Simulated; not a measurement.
# F5Tl2Rb, r2SCAN: a self-consistent calculation at fixed positions

Program: an electronic-structure code (development build), plane waves with its own PAW datasets. The cell is a known structure type with other elements put in, then strained and with its atoms displaced. It was generated, and needn't be a real material.

## Input

Lengths are in Å, energies in eV and positions fractional. Keys for the starting density, mixing and convergence are left out.

```yaml
crystal:
  lattice:
    - [4.342881, 2.668613, -0.1549]
    - [4.275894, -2.48693, -0.037216]
    - [0.261889, 0.119301, -6.847911]
  atoms:
    - { symbol: F, position: [0.326801, 0.3027, 0.200392] }
    - { symbol: F, position: [0.590342, 0.917601, 0.469843] }
    - { symbol: Tl, position: [0.691018, 0.606135, 0.58571] }
    - { symbol: F, position: [0.66137, 0.679943, 0.833239] }
    - { symbol: F, position: [0.026169, 0.376405, 0.52972] }
    - { symbol: Tl, position: [0.359653, 0.260793, 0.436521] }
    - { symbol: F, position: [0.470767, 0.479769, 0.529166] }
    - { symbol: Rb, position: [0.999241, 0.005649, 0.004307] }
kpoints:
  mp_grid: { grid: [4, 4, 3], shift: [0.5, 0.5, 0.5] }
magnetization:
  spin_polarized: false
scf:
  occupations: { method: gaussian, width: 0.0219 }
  lower_state_search: "off"
hamiltonian:
  pseudopotentials: { kind: paw }
  xc: r2scan
basis:
  ecutwfc: 500
```

## Result

- Free energy: -30199.7358 eV per cell, -3774.9670 eV per atom (its zero depends on the PAW datasets)
- Energy extrapolated to zero smearing: -30199.7357 eV per cell
- Valence electrons: 70
- k-points at the start of the run: 24
- Spin: not polarised

Electrons near each atom are the smooth valence density's integral over a sphere (radii in Å: F 0.96, Tl 1.40, Rb 1.40). The spheres may overlap, only waves up to 11 Å⁻¹ are summed, and the values aren't ionic charges.

| Atom | Electrons |
|---|---|
| F 1 | 7.07 |
| F 2 | 7.64 |
| Tl 3 | 16.30 |
| F 4 | 6.95 |
| F 5 | 7.60 |
| Tl 6 | 16.54 |
| F 7 | 7.55 |
| Rb 8 | 7.45 |

Long-wave Fourier components of the smooth valence density, as its integral over the cell times exp(-iG·r), in electrons:

| h k l | d, Å | Re | Im |
|---|---|---|---|
| 0 0 1 | 6.836 | -26.6 | 1.84 |
| 1 0 0 | 4.483 | -14.9 | 2.50 |
| 0 1 0 | 4.358 | -11.9 | -6.04 |
| 1 1 0 | 4.301 | -16.6 | -4.77 |
| 1 0 1 | 3.865 | 0.17 | 0.31 |
| 1 1 1 | 3.742 | 30.3 | 4.82 |
| 0 1 -1 | 3.679 | 28.7 | 12.4 |
| 0 1 1 | 3.670 | -0.32 | -0.45 |
| 1 0 -1 | 3.642 | 29.8 | -2.08 |
| 1 1 -1 | 3.547 | -0.45 | -1.78 |
| 0 0 2 | 3.418 | 22.5 | -1.98 |
| 1 0 2 | 2.807 | -0.53 | -1.88 |
| 1 1 2 | 2.757 | -3.18 | -6.27 |
| 0 1 -2 | 2.693 | 1.17 | -10.3 |

This state isn't known to be the ground state.
